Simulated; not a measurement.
# Sn3Br4F3P, PBEsol with spin-orbit coupling: a self-consistent calculation at fixed positions

Program: an electronic-structure code (development build), plane waves with its own PAW datasets. The cell is a known structure type with other elements put in, at an estimated volume. It was generated, and needn't be a real material.

## Input

Lengths are in Å, energies in eV and positions fractional. Keys for the starting density, mixing and convergence are left out.

```yaml
crystal:
  lattice:
    - [7.049307, 4.069915, 1.856848]
    - [-7.049307, 4.069915, 1.856848]
    - [0.0, -8.139841, 1.856848]
  atoms:
    - { symbol: Sn, position: [0.6333, 0.6295, 0.2732] }
    - { symbol: Sn, position: [0.2732, 0.6333, 0.6295] }
    - { symbol: Sn, position: [0.6295, 0.2732, 0.6333] }
    - { symbol: Br, position: [0.183, 0.181, 0.978] }
    - { symbol: Br, position: [0.978, 0.183, 0.181] }
    - { symbol: Br, position: [0.181, 0.978, 0.183] }
    - { symbol: F, position: [0.363, 0.488, 0.824] }
    - { symbol: F, position: [0.824, 0.363, 0.488] }
    - { symbol: F, position: [0.488, 0.824, 0.363] }
    - { symbol: Br, position: [0.648, 0.648, 0.648] }
    - { symbol: P, position: [0.0, 0.0, 0.0] }
kpoints:
  mp_grid: { grid: [4, 4, 4], shift: [0.5, 0.5, 0.5] }
magnetization:
  noncollinear: true
  spin_orbit: true
scf:
  occupations: { method: fermi_dirac }
hamiltonian:
  pseudopotentials: { kind: paw_fr }
  xc: pbesol
basis:
  ecutwfc: 420
```

## Result

- Free energy: -31928.0425 eV per cell, -2902.5493 eV per atom (its zero depends on the PAW datasets)
- Energy extrapolated to zero smearing: -31927.9136 eV per cell
- Valence electrons: 96
- k-points at the start of the run: 12
- Spin: spinor wavefunctions, with every site's spin moment under 0.01 μB

Electrons near each atom are the smooth valence density's integral over a sphere (radii in Å: Sn 1.40, Br 1.40, F 0.96, P 1.39). The spheres may overlap, only waves up to 11 Å⁻¹ are summed, and the values aren't ionic charges.

| Atom | Electrons |
|---|---|
| Sn 1 | 12.04 |
| Sn 2 | 12.04 |
| Sn 3 | 12.04 |
| Br 4 | 6.82 |
| Br 5 | 6.82 |
| Br 6 | 6.82 |
| F 7 | 6.58 |
| F 8 | 6.58 |
| F 9 | 6.58 |
| Br 10 | 6.52 |
| P 11 | 8.05 |

Long-wave Fourier components of the smooth valence density, as its integral over the cell times exp(-iG·r), in electrons:

| h k l | d, Å | Re | Im |
|---|---|---|---|
| 1 0 -1 | 7.049 | 10.6 | -8.50 |
| 1 -1 0 | 7.049 | 10.6 | 8.50 |
| 0 1 -1 | 7.049 | 10.6 | 8.50 |
| 0 0 1 | 5.068 | -15.0 | 1.36 |
| 0 1 0 | 5.068 | -15.0 | 1.36 |
| 1 0 0 | 5.068 | -15.0 | 1.36 |
| 1 1 -1 | 4.115 | 22.7 | -10.5 |
| 1 -1 1 | 4.115 | 22.7 | -10.5 |
| 1 -1 -1 | 4.115 | 22.7 | 10.5 |
| 1 -2 1 | 4.070 | -10.6 | 22.2 |
| 2 -1 -1 | 4.070 | -10.6 | -22.2 |
| 1 1 -2 | 4.070 | -10.6 | 22.2 |
| 0 1 -2 | 3.554 | 13.9 | -14.4 |
| 0 2 -1 | 3.554 | 13.3 | -3.35 |

This state isn't known to be the ground state.
